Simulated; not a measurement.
# Mg4Si4Ce2, PBE +U: a self-consistent calculation at fixed positions

Program: an electronic-structure code (development build), plane waves with its own PAW datasets. The cell matches entry 1528260 of the Crystallography Open Database, at 0.995 times its volume per atom.

## Input

Lengths are in Å, energies in eV and positions fractional. Keys for the starting density, mixing and convergence are left out.

```yaml
crystal:
  lattice:
    - [4.24321112, 0.0, 0.0]
    - [0.0, 4.24321112, 0.0]
    - [0.0, 0.0, 11.51158217]
  atoms:
    - { symbol: Mg, position: [0.0, 0.5, 0.25] }
    - { symbol: Mg, position: [0.0, 0.5, 0.75] }
    - { symbol: Mg, position: [0.5, 0.0, 0.25] }
    - { symbol: Mg, position: [0.5, 0.0, 0.75] }
    - { symbol: Si, position: [0.5, 0.5, 0.12] }
    - { symbol: Si, position: [0.5, 0.5, 0.62] }
    - { symbol: Si, position: [0.5, 0.5, 0.38] }
    - { symbol: Si, position: [0.5, 0.5, 0.88] }
    - { symbol: Ce, position: [0.0, 0.0, 0.0], spin: 1.0 }
    - { symbol: Ce, position: [0.0, 0.0, 0.5], spin: 1.0 }
kpoints:
  mp_grid: { grid: [4, 4, 2], shift: [0.5, 0.5, 0.0] }
magnetization:
  spin_polarized: true
scf:
  occupations: { method: fermi_dirac }
hamiltonian:
  pseudopotentials: { kind: paw }
  xc: pbe
  hubbard:
    projectors: all-electron-ortho-atomic
    sites: [{ species: Ce, l: f, u_eff: 3.76 }]
basis:
  ecutwfc: 420
```

## Result

- Free energy: -23391.3296 eV per cell, -2339.1330 eV per atom (its zero depends on the PAW datasets)
- Energy extrapolated to zero smearing: -23391.2299 eV per cell
- Valence electrons: 80
- k-points at the start of the run: 16 (the crystal's symmetry wasn't imposed)
- Spin: collinear
- Total spin moment of the cell: about 2.2 μB

Electrons near each atom are the smooth valence density's integral over a sphere (radii in Å: Mg 1.40, Si 1.40, Ce 1.40). The spheres may overlap, only waves up to 11 Å⁻¹ are summed, and the values aren't ionic charges. The spin moments are the program's own, from other spheres that don't overlap.

| Atom | Electrons | Spin moment, μB |
|---|---|---|
| Mg 1 | 9.24 | 0.00 |
| Mg 2 | 9.24 | 0.00 |
| Mg 3 | 9.24 | 0.00 |
| Mg 4 | 9.24 | 0.00 |
| Si 5 | 3.35 | 0.00 |
| Si 6 | 3.35 | 0.00 |
| Si 7 | 3.35 | 0.00 |
| Si 8 | 3.35 | 0.00 |
| Ce 9 | 9.27 | 1.02 |
| Ce 10 | 9.27 | 1.02 |

Long-wave Fourier components of the smooth valence density, as its integral over the cell times exp(-iG·r), in electrons:

| h k l | d, Å | Re | Im |
|---|---|---|---|
| 0 0 2 | 5.756 | -16.8 | 0.00 |
| 0 1 0 | 4.243 | 5.49 | 0.00 |
| 1 0 0 | 4.243 | 5.49 | 0.00 |
| 0 1 2 | 3.415 | 10.8 | 0.00 |
| 0 1 -2 | 3.415 | 10.8 | 0.00 |
| 1 0 2 | 3.415 | 10.8 | 0.00 |
| 1 0 -2 | 3.415 | 10.8 | 0.00 |
| 1 1 0 | 3.000 | -15.1 | 0.00 |
| 1 -1 0 | 3.000 | -15.1 | 0.00 |
| 0 0 4 | 2.878 | 32.2 | 0.00 |
| 1 1 2 | 2.661 | 34.2 | 0.00 |
| 1 1 -2 | 2.661 | 34.2 | 0.00 |
| 1 -1 2 | 2.661 | 34.2 | 0.00 |
| 1 -1 -2 | 2.661 | 34.2 | 0.00 |

This state isn't known to be the ground state. An open f shell has many self-consistent states, and a run often ends in a higher one.
